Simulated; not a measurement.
# Tb2Al4Si4, PBE: a self-consistent calculation at fixed positions

Program: an electronic-structure code (development build), plane waves with its own PAW datasets. The cell matches entry 1521449 of the Crystallography Open Database, at 1.031 times its volume per atom.

## Input

Lengths are in Å, energies in eV and positions fractional. Keys for the starting density, mixing and convergence are left out.

```yaml
crystal:
  lattice:
    - [2.11347341, 3.66064303, 0.0]
    - [6.34042022, -3.66064303, 0.0]
    - [0.0, 0.0, 6.66370488]
  atoms:
    - { symbol: Tb, position: [0.0, 0.0, 0.0] }
    - { symbol: Tb, position: [0.5, 0.5, 0.0] }
    - { symbol: Al, position: [0.0, 0.3333, 0.6442] }
    - { symbol: Al, position: [0.5, 0.8333, 0.6442] }
    - { symbol: Al, position: [0.0, 0.6667, 0.3558] }
    - { symbol: Al, position: [0.5, 0.1667, 0.3558] }
    - { symbol: Si, position: [0.0, 0.3333, 0.2602] }
    - { symbol: Si, position: [0.5, 0.8333, 0.2602] }
    - { symbol: Si, position: [0.0, 0.6667, 0.7398] }
    - { symbol: Si, position: [0.5, 0.1667, 0.7398] }
kpoints:
  mp_grid: { grid: [4, 3, 3], shift: [0.0, 0.5, 0.5] }
magnetization:
  spin_polarized: true
scf:
  occupations: { method: fermi_dirac }
hamiltonian:
  pseudopotentials: { kind: paw }
  xc: pbe
basis:
  ecutwfc: 420
```

## Result

- Free energy: -24584.7358 eV per cell, -2458.4736 eV per atom (its zero depends on the PAW datasets)
- Energy extrapolated to zero smearing: -24584.5100 eV per cell
- Valence electrons: 66
- k-points at the start of the run: 15
- Spin: collinear
- Total spin moment of the cell: about 11.5 μB

Electrons near each atom are the smooth valence density's integral over a sphere (radii in Å: Tb 1.40, Al 1.40, Si 1.40). The spheres may overlap, only waves up to 11 Å⁻¹ are summed, and the values aren't ionic charges. The spin moments are the program's own, from other spheres that don't overlap.

| Atom | Electrons | Spin moment, μB |
|---|---|---|
| Tb 1 | 16.77 | 5.76 |
| Tb 2 | 16.77 | 5.76 |
| Al 3 | 2.14 | -0.01 |
| Al 4 | 2.14 | -0.01 |
| Al 5 | 2.14 | -0.01 |
| Al 6 | 2.14 | -0.01 |
| Si 7 | 3.49 | -0.02 |
| Si 8 | 3.49 | -0.02 |
| Si 9 | 3.49 | -0.02 |
| Si 10 | 3.49 | -0.02 |

Long-wave Fourier components of the smooth valence density, as its integral over the cell times exp(-iG·r), in electrons:

| h k l | d, Å | Re | Im |
|---|---|---|---|
| 0 0 1 | 6.664 | 27.4 | 0.00 |
| 0 2 0 | 3.661 | 20.9 | 0.00 |
| 1 1 0 | 3.661 | 21.0 | 0.00 |
| 1 -1 0 | 3.661 | 21.0 | 0.00 |
| 0 0 2 | 3.332 | 18.4 | 0.00 |
| 0 2 1 | 3.208 | 28.1 | 0.00 |
| 0 2 -1 | 3.208 | 22.3 | 0.00 |
| 1 1 1 | 3.208 | 22.3 | 0.00 |
| 1 1 -1 | 3.208 | 28.0 | 0.00 |
| 1 -1 1 | 3.208 | 28.0 | 0.00 |
| 1 -1 -1 | 3.208 | 22.3 | 0.00 |
| 0 2 2 | 2.464 | 20.5 | 0.00 |
| 0 2 -2 | 2.464 | 20.4 | 0.00 |
| 1 1 2 | 2.464 | 20.4 | 0.00 |

This state isn't known to be the ground state. An open f shell has many self-consistent states, and a run often ends in a higher one.
